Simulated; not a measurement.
# B2O6Li2Cd2, r2SCAN: a self-consistent calculation at fixed positions

Program: an electronic-structure code (development build), plane waves with its own PAW datasets. The cell is strained, with displaced atoms. It was generated, and needn't be a real material.

## Input

Lengths are in Å, energies in eV and positions fractional. Keys for the starting density, mixing and convergence are left out.

```yaml
crystal:
  lattice:
    - [2.005472, 3.938215, 2.549573]
    - [6.027698, 0.025638, 0.069433]
    - [-0.091641, 0.147435, -5.086943]
  atoms:
    - { symbol: B, position: [0.203933, 0.726603, 0.943921] }
    - { symbol: B, position: [0.799159, 0.267853, 0.068741] }
    - { symbol: O, position: [0.376408, 0.818242, 0.857603] }
    - { symbol: O, position: [0.640975, 0.174782, 0.150709] }
    - { symbol: O, position: [0.273589, 0.68445, 0.2271] }
    - { symbol: O, position: [0.730516, 0.294247, 0.797394] }
    - { symbol: Li, position: [0.420355, 0.327575, 0.372744] }
    - { symbol: Li, position: [0.569556, 0.669913, 0.638287] }
    - { symbol: Cd, position: [0.156222, 0.233473, 0.770431] }
    - { symbol: Cd, position: [0.842257, 0.768469, 0.250263] }
    - { symbol: O, position: [0.03496, 0.326519, 0.295446] }
    - { symbol: O, position: [0.966331, 0.666007, 0.724835] }
kpoints:
  mp_grid: { grid: [5, 4, 4], shift: [0.0, 0.0, 0.5] }
magnetization:
  spin_polarized: false
scf:
  occupations: { method: fermi_dirac }
  lower_state_search: "off"
hamiltonian:
  pseudopotentials: { kind: paw }
  xc: r2scan
basis:
  ecutwfc: 500
```

## Result

- Free energy: -20680.4853 eV per cell, -1723.3738 eV per atom (its zero depends on the PAW datasets)
- Energy extrapolated to zero smearing: -20680.4853 eV per cell
- Valence electrons: 88
- k-points at the start of the run: 40
- Spin: not polarised

Electrons near each atom are the smooth valence density's integral over a sphere (radii in Å: B 1.15, O 0.95, Li 1.40, Cd 1.40). The spheres may overlap, only waves up to 11 Å⁻¹ are summed, and the values aren't ionic charges.

| Atom | Electrons |
|---|---|
| B 1 | 5.46 |
| B 2 | 6.11 |
| O 3 | 5.89 |
| O 4 | 5.96 |
| O 5 | 6.00 |
| O 6 | 6.06 |
| Li 7 | 4.07 |
| Li 8 | 4.20 |
| Cd 9 | 18.84 |
| Cd 10 | 18.86 |
| O 11 | 5.93 |
| O 12 | 5.93 |

Long-wave Fourier components of the smooth valence density, as its integral over the cell times exp(-iG·r), in electrons:

| h k l | d, Å | Re | Im |
|---|---|---|---|
| 0 1 0 | 5.401 | -3.43 | -0.35 |
| 0 0 1 | 4.358 | 8.80 | -0.38 |
| 1 1 0 | 4.237 | -14.0 | 0.35 |
| 1 0 -1 | 4.229 | -22.3 | -0.55 |
| 1 0 0 | 4.001 | 16.2 | 0.34 |
| 1 1 -1 | 3.872 | -17.4 | -0.63 |
| 0 1 1 | 3.796 | 23.9 | -1.86 |
| 0 1 -1 | 3.094 | -13.8 | -1.55 |
| 1 -1 -1 | 2.965 | -6.12 | 0.88 |
| 1 2 0 | 2.917 | -15.7 | -0.54 |
| 0 2 0 | 2.700 | -44.6 | -1.13 |
| 1 -1 0 | 2.694 | 5.20 | 1.66 |
| 1 2 -1 | 2.617 | 4.62 | -1.39 |
| 1 1 1 | 2.582 | 24.4 | -1.29 |

This state isn't known to be the ground state.
